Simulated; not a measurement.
# Pt5Sr, HSE06: a self-consistent calculation at fixed positions

Program: an electronic-structure code (development build), plane waves with its own PAW datasets. The cell is strained, with displaced atoms. It was generated, and needn't be a real material.

## Input

Lengths are in Å, energies in eV and positions fractional. Keys for the starting density, mixing and convergence are left out.

```yaml
crystal:
  lattice:
    - [5.473409, 0.045987, 0.047112]
    - [-2.696878, 4.627584, -0.062515]
    - [0.038095, -0.036376, 4.514062]
  atoms:
    - { symbol: Pt, position: [0.508026, 0.035073, 0.492046] }
    - { symbol: Pt, position: [0.44885, 0.437529, 0.449841] }
    - { symbol: Pt, position: [0.040416, 0.583745, 0.560433] }
    - { symbol: Pt, position: [0.367871, 0.680121, 0.022635] }
    - { symbol: Pt, position: [0.679828, 0.35628, 0.009287] }
    - { symbol: Sr, position: [0.039182, 0.068051, 0.004399] }
kpoints:
  mp_grid: { grid: [2, 2, 2], shift: [0, 0, 0] }
magnetization:
  spin_polarized: false
scf:
  occupations: { method: fermi_dirac }
hamiltonian:
  pseudopotentials: { kind: paw }
  xc: hse06
basis:
  ecutwfc: 420
```

## Result

The hybrid ran on the mesh above. Its free energy and density were then corrected to a 4×4×4 mesh, by adding the change that a PBE run showed between the two meshes.

- Free energy: -66173.9774 eV per cell, -11028.9962 eV per atom (its zero depends on the PAW datasets)
- Valence electrons: 100
- k-points at the start of the run: 8
- Spin: not polarised

Electrons near each atom are the smooth valence density's integral over a sphere (radii in Å: Pt 1.40, Sr 1.40). The spheres may overlap, only waves up to 11 Å⁻¹ are summed, and the values aren't ionic charges.

| Atom | Electrons |
|---|---|
| Pt 1 | 17.21 |
| Pt 2 | 17.31 |
| Pt 3 | 17.04 |
| Pt 4 | 17.08 |
| Pt 5 | 17.09 |
| Sr 6 | 8.13 |

Long-wave Fourier components of the smooth valence density, as its integral over the cell times exp(-iG·r), in electrons:

| h k l | d, Å | Re | Im |
|---|---|---|---|
| 1 0 0 | 4.752 | -23.5 | -6.83 |
| 1 -1 0 | 4.681 | -19.0 | -5.69 |
| 0 1 0 | 4.650 | -20.6 | -2.56 |
| 0 0 1 | 4.513 | -5.80 | -2.89 |
| 1 -1 1 | 3.287 | 8.05 | 0.44 |
| 1 0 1 | 3.283 | 3.10 | 16.0 |
| 0 1 -1 | 3.266 | 3.54 | 0.51 |
| 1 0 -1 | 3.262 | 4.45 | -3.07 |
| 1 -1 -1 | 3.212 | 4.36 | 13.1 |
| 0 1 1 | 3.212 | -2.08 | 0.60 |
| 2 -1 0 | 2.736 | 13.4 | -5.25 |
| 1 1 0 | 2.717 | 12.9 | 8.36 |
| 1 -2 0 | 2.677 | 11.4 | 11.3 |
| 2 0 0 | 2.376 | 19.0 | 0.31 |

This state isn't known to be the ground state.
